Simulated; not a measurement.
# Ru4Fe4Se8, PBE: a self-consistent calculation at fixed positions

Program: an electronic-structure code (development build), plane waves with its own PAW datasets. The cell is a known structure type with other elements put in, then strained and with its atoms displaced. It was generated, and needn't be a real material.

## Input

Lengths are in Å, energies in eV and positions fractional. Keys for the starting density, mixing and convergence are left out.

```yaml
crystal:
  lattice:
    - [5.426539, 0.109517, 0.066381]
    - [0.109517, 5.459656, -0.036338]
    - [0.13263, -0.072603, 10.896746]
  atoms:
    - { symbol: Ru, position: [0.992763, 0.999979, 0.010049] }
    - { symbol: Ru, position: [0.991495, 0.026904, 0.500589] }
    - { symbol: Ru, position: [0.013389, 0.004164, 0.249992] }
    - { symbol: Ru, position: [0.018154, 0.998186, 0.750274] }
    - { symbol: Fe, position: [0.984634, 0.500235, 0.988246] }
    - { symbol: Fe, position: [0.494388, 0.98068, 0.003634] }
    - { symbol: Fe, position: [0.986513, 0.484043, 0.519119] }
    - { symbol: Fe, position: [0.47955, 0.000952, 0.504125] }
    - { symbol: Se, position: [0.243738, 0.260303, 0.132857] }
    - { symbol: Se, position: [0.255471, 0.743639, 0.86222] }
    - { symbol: Se, position: [0.758654, 0.738727, 0.124784] }
    - { symbol: Se, position: [0.748717, 0.251965, 0.869417] }
    - { symbol: Se, position: [0.253343, 0.744249, 0.362006] }
    - { symbol: Se, position: [0.259649, 0.253361, 0.628487] }
    - { symbol: Se, position: [0.744245, 0.270777, 0.383701] }
    - { symbol: Se, position: [0.750057, 0.748513, 0.630285] }
kpoints:
  mp_grid: { grid: [4, 4, 2], shift: [0.5, 0.5, 0.0] }
magnetization:
  spin_polarized: false
scf:
  occupations: { method: fermi_dirac }
  lower_state_search: "off"
hamiltonian:
  pseudopotentials: { kind: paw }
  xc: pbe
basis:
  ecutwfc: 420
```

## Result

- Free energy: -85188.9434 eV per cell, -5324.3090 eV per atom (its zero depends on the PAW datasets)
- Energy extrapolated to zero smearing: -85188.6394 eV per cell
- Valence electrons: 256
- k-points at the start of the run: 16
- Spin: not polarised

Electrons near each atom are the smooth valence density's integral over a sphere (radii in Å: Ru 1.40, Fe 1.40, Se 1.40). The spheres may overlap, only waves up to 11 Å⁻¹ are summed, and the values aren't ionic charges.

| Atom | Electrons |
|---|---|
| Ru 1 | 15.52 |
| Ru 2 | 15.56 |
| Ru 3 | 15.49 |
| Ru 4 | 15.53 |
| Fe 5 | 15.88 |
| Fe 6 | 15.73 |
| Fe 7 | 16.01 |
| Fe 8 | 15.87 |
| Se 9 | 15.31 |
| Se 10 | 15.35 |
| Se 11 | 15.41 |
| Se 12 | 15.31 |
| Se 13 | 15.23 |
| Se 14 | 15.50 |
| Se 15 | 15.36 |
| Se 16 | 15.32 |

Long-wave Fourier components of the smooth valence density, as its integral over the cell times exp(-iG·r), in electrons:

| h k l | d, Å | Re | Im |
|---|---|---|---|
| 0 0 1 | 10.893 | -0.82 | 3.19 |
| 0 1 0 | 5.456 | 48.6 | -2.18 |
| 0 0 2 | 5.447 | 49.6 | -4.84 |
| 1 0 0 | 5.422 | 53.0 | -1.06 |
| 0 1 -1 | 4.906 | 0.04 | 8.17 |
| 1 0 1 | 4.903 | 0.26 | 1.52 |
| 0 1 1 | 4.851 | 0.23 | 5.38 |
| 1 0 -1 | 4.807 | 2.84 | 0.65 |
| 1 1 0 | 3.926 | -4.68 | -10.6 |
| 1 0 2 | 3.891 | -0.53 | 6.09 |
| 0 1 -2 | 3.882 | 0.30 | -2.83 |
| 0 1 2 | 3.828 | 0.12 | -7.29 |
| 1 0 -2 | 3.796 | -0.34 | 12.1 |
| 1 -1 0 | 3.770 | -5.42 | -2.30 |

This state isn't known to be the ground state.
